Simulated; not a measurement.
# S4Tl3Ta, PBE: a self-consistent calculation at fixed positions

Program: an electronic-structure code (development build), plane waves with its own PAW datasets. The cell is a slab in vacuum. It was generated, and needn't be a real material.

## Input

Lengths are in Å, energies in eV and positions fractional. Keys for the starting density, mixing and convergence are left out.

```yaml
crystal:
  lattice:
    - [6.561051, 0.0, 0.0]
    - [-2.135812, 6.204763, 0.0]
    - [0.0, 0.0, 14.071771]
  atoms:
    - { symbol: S, position: [0.068774, 0.263089, 0.201024] }
    - { symbol: S, position: [0.947839, 0.74483, 0.078783] }
    - { symbol: S, position: [0.539249, 0.143864, 0.063049] }
    - { symbol: S, position: [0.570336, 0.734618, 0.328314] }
    - { symbol: Tl, position: [0.144731, 0.878853, 0.24979] }
    - { symbol: Tl, position: [0.389288, 0.60266, 0.059421] }
    - { symbol: Tl, position: [0.61927, 0.296755, 0.237378] }
    - { symbol: Ta, position: [0.909139, 0.058692, 0.06868] }
kpoints:
  mp_grid: { grid: [3, 3, 1], shift: [0.0, 0.0, 0.0] }
magnetization:
  spin_polarized: false
scf:
  occupations: { method: fermi_dirac }
  lower_state_search: "off"
hamiltonian:
  pseudopotentials: { kind: paw }
  xc: pbe
basis:
  ecutwfc: 420
```

## Result

- Free energy: -47871.9406 eV per cell, -5983.9926 eV per atom (its zero depends on the PAW datasets)
- Energy extrapolated to zero smearing: -47871.8008 eV per cell
- Valence electrons: 76
- k-points at the start of the run: 5
- Spin: not polarised

Electrons near each atom are the smooth valence density's integral over a sphere (radii in Å: S 1.32, Tl 1.40, Ta 1.40). The spheres may overlap, only waves up to 11 Å⁻¹ are summed, and the values aren't ionic charges.

| Atom | Electrons |
|---|---|
| S 1 | 5.29 |
| S 2 | 5.47 |
| S 3 | 5.18 |
| S 4 | 4.91 |
| Tl 5 | 11.19 |
| Tl 6 | 11.11 |
| Tl 7 | 11.18 |
| Ta 8 | 11.18 |

Long-wave Fourier components of the smooth valence density, as its integral over the cell times exp(-iG·r), in electrons:

| h k l | d, Å | Re | Im |
|---|---|---|---|
| 0 0 1 | 14.072 | 33.3 | -50.5 |
| 0 0 2 | 7.036 | -7.58 | -24.7 |
| 0 1 0 | 6.205 | 8.09 | 0.96 |
| 1 0 0 | 6.204 | -1.01 | 0.60 |
| 0 1 1 | 5.677 | 2.04 | -7.26 |
| 0 1 -1 | 5.677 | 4.88 | 4.55 |
| 1 0 1 | 5.677 | 2.70 | 0.12 |
| 1 0 -1 | 5.677 | 2.89 | 0.19 |
| 1 -1 0 | 5.342 | 4.37 | -0.34 |
| 1 -1 1 | 4.994 | -3.45 | 7.66 |
| 1 -1 -1 | 4.994 | 11.7 | 9.02 |
| 0 0 3 | 4.691 | 7.24 | -4.05 |
| 0 1 2 | 4.654 | -6.94 | 2.51 |
| 0 1 -2 | 4.654 | 3.02 | 8.63 |

This state isn't known to be the ground state.
